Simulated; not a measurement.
# Ag4Se6Ge2, r2SCAN: a self-consistent calculation at fixed positions

Program: an electronic-structure code (development build), plane waves with its own PAW datasets. The cell is a known structure type with other elements put in, at an estimated volume. It was generated, and needn't be a real material.

## Input

Lengths are in Å, energies in eV and positions fractional. Keys for the starting density, mixing and convergence are left out.

```yaml
crystal:
  lattice:
    - [6.151333, 3.693095, 0.0]
    - [6.151333, -3.693095, 0.0]
    - [0.0, 0.0, -6.619295]
  atoms:
    - { symbol: Ag, position: [0.998, 0.306, 0.027] }
    - { symbol: Ag, position: [0.002, 0.694, 0.527] }
    - { symbol: Ag, position: [0.694, 0.002, 0.027] }
    - { symbol: Ag, position: [0.306, 0.998, 0.527] }
    - { symbol: Se, position: [0.319, 0.681, 0.689] }
    - { symbol: Se, position: [0.681, 0.319, 0.189] }
    - { symbol: Se, position: [0.948, 0.336, 0.596] }
    - { symbol: Se, position: [0.052, 0.664, 0.096] }
    - { symbol: Se, position: [0.664, 0.052, 0.596] }
    - { symbol: Se, position: [0.336, 0.948, 0.096] }
    - { symbol: Ge, position: [0.405, 0.595, 0.048] }
    - { symbol: Ge, position: [0.595, 0.405, 0.548] }
kpoints:
  mp_grid: { grid: [3, 3, 3], shift: [0.0, 0.0, 0.5] }
magnetization:
  spin_polarized: false
scf:
  occupations: { method: fermi_dirac }
  lower_state_search: "off"
hamiltonian:
  pseudopotentials: { kind: paw }
  xc: r2scan
basis:
  ecutwfc: 500
```

## Result

- Free energy: -71890.6885 eV per cell, -5990.8907 eV per atom (its zero depends on the PAW datasets)
- Energy extrapolated to zero smearing: -71890.6861 eV per cell
- Valence electrons: 200
- k-points at the start of the run: 8
- Spin: not polarised

Electrons near each atom are the smooth valence density's integral over a sphere (radii in Å: Ag 1.40, Se 1.40, Ge 1.40). The spheres may overlap, only waves up to 11 Å⁻¹ are summed, and the values aren't ionic charges.

| Atom | Electrons |
|---|---|
| Ag 1 | 18.02 |
| Ag 2 | 18.02 |
| Ag 3 | 18.02 |
| Ag 4 | 18.02 |
| Se 5 | 15.31 |
| Se 6 | 15.31 |
| Se 7 | 15.06 |
| Se 8 | 15.06 |
| Se 9 | 15.06 |
| Se 10 | 15.06 |
| Ge 11 | 13.17 |
| Ge 12 | 13.17 |

Long-wave Fourier components of the smooth valence density, as its integral over the cell times exp(-iG·r), in electrons:

| h k l | d, Å | Re | Im |
|---|---|---|---|
| 0 1 0 | 6.333 | 2.27 | 0.00 |
| 1 0 0 | 6.333 | 2.27 | 0.00 |
| 1 1 0 | 6.151 | 18.6 | 0.00 |
| 0 1 1 | 4.576 | -5.63 | -0.15 |
| 0 1 -1 | 4.576 | 5.63 | -0.15 |
| 1 0 1 | 4.576 | 5.63 | 0.15 |
| 1 0 -1 | 4.576 | -5.63 | 0.15 |
| 1 -1 0 | 3.693 | -66.0 | 0.00 |
| 1 2 0 | 3.585 | -72.9 | 0.00 |
| 2 1 0 | 3.585 | -72.9 | 0.00 |
| 0 0 2 | 3.310 | 67.3 | -88.6 |
| 1 -1 1 | 3.225 | -19.0 | 35.9 |
| 1 -1 -1 | 3.225 | 19.0 | 35.9 |
| 0 2 0 | 3.166 | 6.49 | 0.00 |

This state isn't known to be the ground state.
